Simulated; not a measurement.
# Li2PdTlP2Y2, r2SCAN: a self-consistent calculation at fixed positions

Program: an electronic-structure code (development build), plane waves with its own PAW datasets. The cell is a stack of two films. It was generated, and needn't be a real material.

## Input

Lengths are in Å, energies in eV and positions fractional. Keys for the starting density, mixing and convergence are left out.

```yaml
crystal:
  lattice:
    - [4.255126, -0.184333, -0.010421]
    - [-0.959993, -3.932712, 0.052606]
    - [-0.025029, -0.128875, 10.228381]
  atoms:
    - { symbol: Li, position: [0.058927, 0.218759, 0.147811] }
    - { symbol: Pd, position: [0.800087, 0.549558, 0.316006] }
    - { symbol: Li, position: [0.41495, 0.850772, 0.231084] }
    - { symbol: Tl, position: [0.711094, 0.646, 0.022498] }
    - { symbol: P, position: [0.088932, 0.004448, 0.547054] }
    - { symbol: P, position: [0.644342, 0.467806, 0.799007] }
    - { symbol: "Y", position: [0.620096, 0.436206, 0.569845] }
    - { symbol: "Y", position: [0.133178, 0.923138, 0.814281] }
kpoints:
  mp_grid: { grid: [4, 5, 2], shift: [0.0, 0.5, 0.0] }
magnetization:
  spin_polarized: true
scf:
  occupations: { method: fermi_dirac }
hamiltonian:
  pseudopotentials: { kind: paw }
  xc: r2scan
basis:
  ecutwfc: 500
```

## Result

- Free energy: -28096.0019 eV per cell, -3512.0002 eV per atom (its zero depends on the PAW datasets)
- Energy extrapolated to zero smearing: -28095.9701 eV per cell
- Valence electrons: 69
- k-points at the start of the run: 22
- Spin: collinear, with every site's spin moment under 0.01 μB

Electrons near each atom are the smooth valence density's integral over a sphere (radii in Å: Li 1.40, Pd 1.40, Tl 1.40, P 1.39, Y 1.40). The spheres may overlap, only waves up to 11 Å⁻¹ are summed, and the values aren't ionic charges.

| Atom | Electrons |
|---|---|
| Li 1 | 2.63 |
| Pd 2 | 17.21 |
| Li 3 | 2.73 |
| Tl 4 | 11.50 |
| P 5 | 4.56 |
| P 6 | 4.99 |
| Y 7 | 9.12 |
| Y 8 | 8.97 |

Long-wave Fourier components of the smooth valence density, as its integral over the cell times exp(-iG·r), in electrons:

| h k l | d, Å | Re | Im |
|---|---|---|---|
| 0 0 1 | 10.226 | -1.14 | -3.23 |
| 0 0 2 | 5.113 | -3.93 | 5.20 |
| 1 0 0 | 4.178 | 2.68 | 21.1 |
| 0 1 0 | 3.970 | -17.2 | 10.8 |
| 1 0 1 | 3.868 | 13.0 | -3.74 |
| 1 0 -1 | 3.866 | -12.0 | 0.72 |
| 0 1 1 | 3.733 | 8.42 | 19.5 |
| 0 1 -1 | 3.669 | 1.18 | -4.60 |
| 0 0 3 | 3.409 | 6.47 | 6.08 |
| 1 0 2 | 3.236 | -8.92 | 9.23 |
| 1 0 -2 | 3.234 | -2.74 | -3.12 |
| 1 -1 0 | 3.206 | 12.6 | -26.6 |
| 0 1 2 | 3.175 | -6.66 | -3.52 |
| 0 1 -2 | 3.098 | 4.96 | 1.87 |

This state isn't known to be the ground state.
